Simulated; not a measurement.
# TaCuN2, a composed functional: a self-consistent calculation at fixed positions

Program: an electronic-structure code (development build), plane waves with its own PAW datasets. The cell is strained, with displaced atoms. It was generated, and needn't be a real material.

## Input

Lengths are in Å, energies in eV and positions fractional. Keys for the starting density, mixing and convergence are left out.

```yaml
crystal:
  lattice:
    - [3.147478, -0.006187, 0.00187]
    - [-1.579097, 2.729662, 0.000468]
    - [0.007038, -1.814707, 5.833089]
  atoms:
    - { symbol: Ta, position: [0.491084, 0.016264, 0.496995] }
    - { symbol: Cu, position: [0.993188, 0.997217, 0.993295], spin: 1.0 }
    - { symbol: "N", position: [0.104015, 0.242279, 0.368394] }
    - { symbol: "N", position: [0.894739, 0.769174, 0.642101] }
kpoints:
  mp_grid: { grid: [4, 4, 2], shift: [0, 0, 0] }
magnetization:
  spin_polarized: true
scf:
  occupations: { method: gaussian, width: 0.0893 }
hamiltonian:
  pseudopotentials: { kind: paw }
  xc:
    exchange: pbe
    correlation: pbe
    exx: [{ coeff: 0.241, omega: 0.506 }, { coeff: 0.057 }]
basis:
  ecutwfc: 420
```

## Result

The hybrid ran on the mesh above. Its free energy and density were then corrected to a 7×7×3 mesh, by adding the change that a PBE run showed between the two meshes.

- Free energy: -17324.5229 eV per cell, -4331.1307 eV per atom (its zero depends on the PAW datasets)
- Valence electrons: 42
- k-points at the start of the run: 20
- Spin: collinear, with every site's spin moment under 0.01 μB

Electrons near each atom are the smooth valence density's integral over a sphere (radii in Å: Ta 1.40, Cu 1.40, N 1.02). The spheres may overlap, only waves up to 11 Å⁻¹ are summed, and the values aren't ionic charges.

| Atom | Electrons |
|---|---|
| Ta 1 | 12.25 |
| Cu 2 | 18.34 |
| N 3 | 5.30 |
| N 4 | 5.24 |

Long-wave Fourier components of the smooth valence density, as its integral over the cell times exp(-iG·r), in electrons:

| h k l | d, Å | Re | Im |
|---|---|---|---|
| 0 0 1 | 5.834 | 1.04 | 0.76 |
| 0 0 2 | 2.917 | 19.6 | 1.54 |
| 1 -1 0 | 2.698 | 12.6 | -0.38 |
| 0 1 -1 | 2.694 | 12.8 | 0.34 |
| 1 0 0 | 2.690 | 13.3 | 0.29 |
| 1 -1 1 | 2.607 | 19.6 | 1.87 |
| 0 1 0 | 2.604 | 19.5 | -0.34 |
| 1 0 -1 | 2.598 | 18.6 | 0.21 |
| 1 -1 -1 | 2.316 | 11.9 | 0.05 |
| 0 1 -2 | 2.313 | 11.8 | -1.65 |
| 1 0 1 | 2.312 | 12.0 | 1.57 |
| 1 -1 2 | 2.154 | 4.07 | 0.66 |
| 0 1 1 | 2.152 | 4.17 | 1.33 |
| 1 0 -2 | 2.147 | 4.65 | -0.82 |

This state isn't known to be the ground state.
